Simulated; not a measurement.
# Na2F2, a composed functional: a self-consistent calculation at fixed positions

Program: an electronic-structure code (development build), plane waves with its own PAW datasets. The cell is a known structure type with other elements put in, at an estimated volume, with no exact symmetry. It was generated, and needn't be a real material.

## Input

Lengths are in Å, energies in eV and positions fractional. Keys for the starting density, mixing and convergence are left out.

```yaml
crystal:
  lattice:
    - [-2.34835606, -0.03519499, 2.31064835]
    - [2.30190651, 0.0028775, 2.26419881]
    - [0.03807348, 4.67924036, -0.03231748]
  atoms:
    - { symbol: Na, position: [0.993245, 0.987834, 0.991619] }
    - { symbol: Na, position: [0.493036, 0.513212, 0.507928] }
    - { symbol: F, position: [0.011358, 0.993576, 0.51001] }
    - { symbol: F, position: [0.50574, 0.500973, 0.006447] }
kpoints:
  mp_grid: { grid: [6, 6, 4], shift: [0.5, 0.0, 0.5] }
magnetization:
  spin_polarized: false
scf:
  occupations: { method: fermi_dirac }
  lower_state_search: "off"
hamiltonian:
  pseudopotentials: { kind: paw }
  xc: { exchange: { slater: 0.8, rpbe: 0.2 }, correlation: pbe }
basis:
  ecutwfc: 420
```

## Result

- Free energy: -4507.8997 eV per cell, -1126.9749 eV per atom (its zero depends on the PAW datasets)
- Energy extrapolated to zero smearing: -4507.8997 eV per cell
- Valence electrons: 32
- k-points at the start of the run: 72
- Spin: not polarised

Electrons near each atom are the smooth valence density's integral over a sphere (radii in Å: Na 1.40, F 0.96). The spheres may overlap, only waves up to 11 Å⁻¹ are summed, and the values aren't ionic charges.

| Atom | Electrons |
|---|---|
| Na 1 | 8.48 |
| Na 2 | 8.48 |
| F 3 | 6.68 |
| F 4 | 6.68 |

Long-wave Fourier components of the smooth valence density, as its integral over the cell times exp(-iG·r), in electrons:

| h k l | d, Å | Re | Im |
|---|---|---|---|
| 0 0 1 | 4.678 | 0.01 | 0.93 |
| 1 0 0 | 3.293 | -0.01 | -0.22 |
| 0 1 0 | 3.228 | 0.00 | 1.37 |
| 1 0 -1 | 2.720 | 2.32 | 0.56 |
| 1 0 1 | 2.667 | 2.41 | 1.65 |
| 0 1 1 | 2.659 | 2.28 | 0.33 |
| 0 1 -1 | 2.655 | 2.41 | -0.77 |
| 0 0 2 | 2.339 | 21.0 | -0.93 |
| 1 -1 0 | 2.325 | 20.9 | -0.11 |
| 1 1 0 | 2.287 | 20.7 | 0.13 |
| 1 -1 -1 | 2.095 | 0.07 | -1.20 |
| 1 -1 1 | 2.068 | 0.07 | 0.12 |
| 1 1 -1 | 2.066 | -0.01 | 0.16 |
| 1 1 1 | 2.043 | -0.05 | 1.45 |

This state isn't known to be the ground state.
